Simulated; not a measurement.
# Mn2InLu, a composed functional: a self-consistent calculation at fixed positions

Program: an electronic-structure code (development build), plane waves with its own PAW datasets. The cell is a known structure type with other elements put in, then strained and with its atoms displaced. It was generated, and needn't be a real material.

## Input

Lengths are in Å, energies in eV and positions fractional. Keys for the starting density, mixing and convergence are left out.

```yaml
crystal:
  lattice:
    - [0.093783, 2.989928, 3.173131]
    - [3.288553, -0.054045, 3.320959]
    - [3.203591, 3.052794, 0.030917]
  atoms:
    - { symbol: Mn, position: [0.227928, 0.24611, 0.244109], spin: 4.5 }
    - { symbol: Mn, position: [0.740237, 0.730174, 0.740475], spin: 4.5 }
    - { symbol: In, position: [0.989562, 0.994648, 0.032768] }
    - { symbol: Lu, position: [0.507098, 0.460748, 0.489947] }
kpoints:
  mp_grid: { grid: [3, 3, 3], shift: [0, 0, 0] }
magnetization:
  spin_polarized: true
scf:
  occupations: { method: fermi_dirac }
hamiltonian:
  pseudopotentials: { kind: paw }
  xc: { preset: r2scan0, exx: 0.29 }
basis:
  ecutwfc: 500
```

## Result

The hybrid ran on the mesh above. Its free energy and density were then corrected to a 5×5×5 mesh, by adding the change that an r2SCAN run showed between the two meshes.

- Free energy: -28153.2065 eV per cell, -7038.3016 eV per atom (its zero depends on the PAW datasets)
- Valence electrons: 68
- k-points at the start of the run: 14
- Spin: collinear
- Total spin moment of the cell: about 9.1 μB

Electrons near each atom are the smooth valence density's integral over a sphere (radii in Å: Mn 1.40, In 1.40, Lu 1.40). The spheres may overlap, only waves up to 11 Å⁻¹ are summed, and the values aren't ionic charges. The spin moments are the program's own, from other spheres that don't overlap.

| Atom | Electrons | Spin moment, μB |
|---|---|---|
| Mn 1 | 14.51 | 4.06 |
| Mn 2 | 14.49 | 4.10 |
| In 3 | 12.02 | -0.03 |
| Lu 4 | 23.35 | 0.00 |

Long-wave Fourier components of the smooth valence density, as its integral over the cell times exp(-iG·r), in electrons:

| h k l | d, Å | Re | Im |
|---|---|---|---|
| 0 1 0 | 3.751 | -10.9 | -4.52 |
| 1 1 1 | 3.666 | -9.07 | -5.86 |
| 0 0 1 | 3.627 | -10.6 | -3.05 |
| 1 0 0 | 3.530 | -9.20 | 1.52 |
| 1 1 0 | 3.226 | 4.33 | 0.65 |
| 0 1 1 | 3.196 | 3.59 | 1.45 |
| 1 0 1 | 3.047 | 4.36 | -3.86 |
| 1 2 1 | 2.336 | 34.9 | 11.7 |
| 0 1 -1 | 2.258 | 35.9 | 4.31 |
| 1 1 2 | 2.210 | 34.0 | 7.19 |
| 1 0 -1 | 2.210 | 35.3 | 0.83 |
| 1 -1 0 | 2.200 | 34.8 | -3.37 |
| 2 1 1 | 2.175 | 34.0 | 7.92 |
| 1 2 0 | 1.984 | -5.72 | -4.51 |

This state isn't known to be the ground state.
